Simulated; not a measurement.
# Ag2ErIn, PBE: a self-consistent calculation at fixed positions

Program: an electronic-structure code (development build), plane waves with its own PAW datasets. The cell is strained, with displaced atoms. It was generated, and needn't be a real material.

## Input

Lengths are in Å, energies in eV and positions fractional. Keys for the starting density, mixing and convergence are left out.

```yaml
crystal:
  lattice:
    - [0.085424, 3.435473, 3.432441]
    - [3.465784, 0.06806, 3.449805]
    - [3.546617, 3.53367, -0.012773]
  atoms:
    - { symbol: Ag, position: [0.273567, 0.256422, 0.218325] }
    - { symbol: Ag, position: [0.688986, 0.771858, 0.766692] }
    - { symbol: Er, position: [0.009049, 0.008451, 0.966328] }
    - { symbol: In, position: [0.5582, 0.496116, 0.485824] }
kpoints:
  mp_grid: { grid: [5, 5, 5], shift: [0.0, 0.0, 0.0] }
magnetization:
  spin_polarized: false
scf:
  occupations: { method: fermi_dirac }
  lower_state_search: "off"
hamiltonian:
  pseudopotentials: { kind: paw }
  xc: pbe
basis:
  ecutwfc: 420
```

## Result

- Free energy: -32865.9097 eV per cell, -8216.4774 eV per atom (its zero depends on the PAW datasets)
- Energy extrapolated to zero smearing: -32865.6072 eV per cell
- Valence electrons: 73
- k-points at the start of the run: 63
- Spin: not polarised

Electrons near each atom are the smooth valence density's integral over a sphere (radii in Å: Ag 1.40, Er 1.40, In 1.40). The spheres may overlap, only waves up to 11 Å⁻¹ are summed, and the values aren't ionic charges.

| Atom | Electrons |
|---|---|
| Ag 1 | 18.16 |
| Ag 2 | 18.18 |
| Er 3 | 20.10 |
| In 4 | 11.53 |

Long-wave Fourier components of the smooth valence density, as its integral over the cell times exp(-iG·r), in electrons:

| h k l | d, Å | Re | Im |
|---|---|---|---|
| 0 0 1 | 4.061 | 11.9 | 2.97 |
| 1 1 1 | 4.041 | 9.82 | 4.24 |
| 0 1 0 | 3.937 | 9.01 | -1.26 |
| 1 0 0 | 3.910 | 0.45 | 1.42 |
| 0 1 1 | 3.461 | -3.09 | 4.62 |
| 1 0 1 | 3.447 | -3.38 | -4.40 |
| 1 1 0 | 3.447 | -3.33 | -5.36 |
| 1 1 2 | 2.503 | 39.7 | 5.56 |
| 0 1 -1 | 2.449 | 39.0 | -6.53 |
| 1 2 1 | 2.444 | 39.6 | -1.04 |
| 1 0 -1 | 2.440 | 36.7 | -4.62 |
| 2 1 1 | 2.427 | 36.8 | 0.87 |
| 1 -1 0 | 2.386 | 36.9 | 1.72 |
| 0 1 2 | 2.114 | -0.97 | 2.91 |

This state isn't known to be the ground state.
